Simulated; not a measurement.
# O4Co2, r2SCAN: a self-consistent calculation at fixed positions

Program: an electronic-structure code (development build), plane waves with its own PAW datasets. The cell is a known structure type with other elements put in, at an estimated volume. It was generated, and needn't be a real material.

## Input

Lengths are in Å, energies in eV and positions fractional. Keys for the starting density, mixing and convergence are left out.

```yaml
crystal:
  lattice:
    - [4.451447, 0.0, 0.0]
    - [0.0, 4.451447, 0.0]
    - [0.0, 0.0, 2.87065]
  atoms:
    - { symbol: O, position: [0.327, 0.327, 0.0] }
    - { symbol: O, position: [0.173, 0.827, 0.5] }
    - { symbol: O, position: [0.673, 0.673, 0.0] }
    - { symbol: O, position: [0.827, 0.173, 0.5] }
    - { symbol: Co, position: [0.0, 0.0, 0.0], spin: 3.0 }
    - { symbol: Co, position: [0.5, 0.5, 0.5], spin: 3.0 }
kpoints:
  mp_grid: { grid: [4, 4, 6], shift: [0.0, 0.0, 0.0] }
magnetization:
  spin_polarized: true
scf:
  occupations: { method: fermi_dirac }
hamiltonian:
  pseudopotentials: { kind: paw }
  xc: r2scan
basis:
  ecutwfc: 500
```

## Result

- Free energy: -12532.6746 eV per cell, -2088.7791 eV per atom (its zero depends on the PAW datasets)
- Energy extrapolated to zero smearing: -12532.6415 eV per cell
- Valence electrons: 58
- k-points at the start of the run: 24
- Spin: collinear
- Total spin moment of the cell: about 2.2 μB

Electrons near each atom are the smooth valence density's integral over a sphere (radii in Å: O 0.95, Co 1.39). The spheres may overlap, only waves up to 11 Å⁻¹ are summed, and the values aren't ionic charges. The spin moments are the program's own, from other spheres that don't overlap.

| Atom | Electrons | Spin moment, μB |
|---|---|---|
| O 1 | 5.69 | 0.20 |
| O 2 | 5.69 | 0.20 |
| O 3 | 5.69 | 0.20 |
| O 4 | 5.69 | 0.20 |
| Co 5 | 18.17 | 0.64 |
| Co 6 | 18.17 | 0.64 |

Long-wave Fourier components of the smooth valence density, as the integral over the cell of the density times exp(-iG·r), in electrons:

| h k l | d, Å | Re | Im |
|---|---|---|---|
| 1 1 0 | 3.148 | 29.1 | 0.00 |
| 1 -1 0 | 3.148 | 29.1 | 0.00 |
| 0 1 1 | 2.413 | 14.9 | 0.00 |
| 0 1 -1 | 2.413 | 14.9 | 0.00 |
| 1 0 1 | 2.413 | 14.9 | 0.00 |
| 1 0 -1 | 2.413 | 14.9 | 0.00 |
| 0 2 0 | 2.226 | 13.0 | 0.00 |
| 2 0 0 | 2.226 | 13.0 | 0.00 |
| 1 1 1 | 2.121 | -10.1 | 0.00 |
| 1 1 -1 | 2.121 | -10.1 | 0.00 |
| 1 -1 1 | 2.121 | 10.1 | 0.00 |
| 1 -1 -1 | 2.121 | 10.1 | 0.00 |
| 1 2 0 | 1.991 | 8.76 | 0.00 |
| 1 -2 0 | 1.991 | -8.76 | 0.00 |

This state isn't known to be the ground state.
